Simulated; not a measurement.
# ScGa, PBE: a self-consistent calculation at fixed positions

Program: an electronic-structure code (development build), plane waves with its own PAW datasets. The cell is a known structure type with other elements put in, at an estimated volume. It was generated, and needn't be a real material.

## Input

Lengths are in Å, energies in eV and positions fractional. Keys for the starting density, mixing and convergence are left out.

```yaml
crystal:
  lattice:
    - [3.254614, 0.0, 0.0]
    - [0.0, 3.254614, 0.0]
    - [0.0, 0.0, 3.254614]
  atoms:
    - { symbol: Sc, position: [0.0, 0.0, 0.0] }
    - { symbol: Ga, position: [0.5, 0.5, 0.5] }
kpoints:
  mp_grid: { grid: [6, 6, 6], shift: [0.0, 0.0, 0.0] }
magnetization:
  spin_polarized: false
scf:
  occupations: { method: methfessel_paxton, width: 0.1305 }
  lower_state_search: "off"
hamiltonian:
  pseudopotentials: { kind: paw }
  xc: pbe
basis:
  ecutwfc: 420
```

## Result

- Free energy: -5919.9106 eV per cell, -2959.9553 eV per atom (its zero depends on the PAW datasets)
- Energy extrapolated to zero smearing: -5919.9100 eV per cell
- Valence electrons: 24
- k-points at the start of the run: 20
- Spin: not polarised

Electrons near each atom are the smooth valence density's integral over a sphere (radii in Å: Sc 1.40, Ga 1.40). The spheres may overlap, only waves up to 11 Å⁻¹ are summed, and the values aren't ionic charges.

| Atom | Electrons |
|---|---|
| Sc 1 | 9.75 |
| Ga 2 | 12.17 |

Long-wave Fourier components of the smooth valence density, as the integral over the cell of the density times exp(-iG·r), in electrons:

| h k l | d, Å | Re | Im |
|---|---|---|---|
| 0 0 1 | 3.255 | -2.74 | 0.00 |
| 0 1 0 | 3.255 | -2.74 | 0.00 |
| 1 0 0 | 3.255 | -2.74 | 0.00 |
| 0 1 1 | 2.301 | 12.5 | 0.00 |
| 0 1 -1 | 2.301 | 12.5 | 0.00 |
| 1 0 1 | 2.301 | 12.5 | 0.00 |
| 1 0 -1 | 2.301 | 12.5 | 0.00 |
| 1 1 0 | 2.301 | 12.5 | 0.00 |
| 1 -1 0 | 2.301 | 12.5 | 0.00 |
| 1 1 1 | 1.879 | -2.75 | 0.00 |
| 1 1 -1 | 1.879 | -2.75 | 0.00 |
| 1 -1 1 | 1.879 | -2.75 | 0.00 |
| 1 -1 -1 | 1.879 | -2.75 | 0.00 |
| 0 0 2 | 1.627 | 8.73 | 0.00 |

This state isn't known to be the ground state.
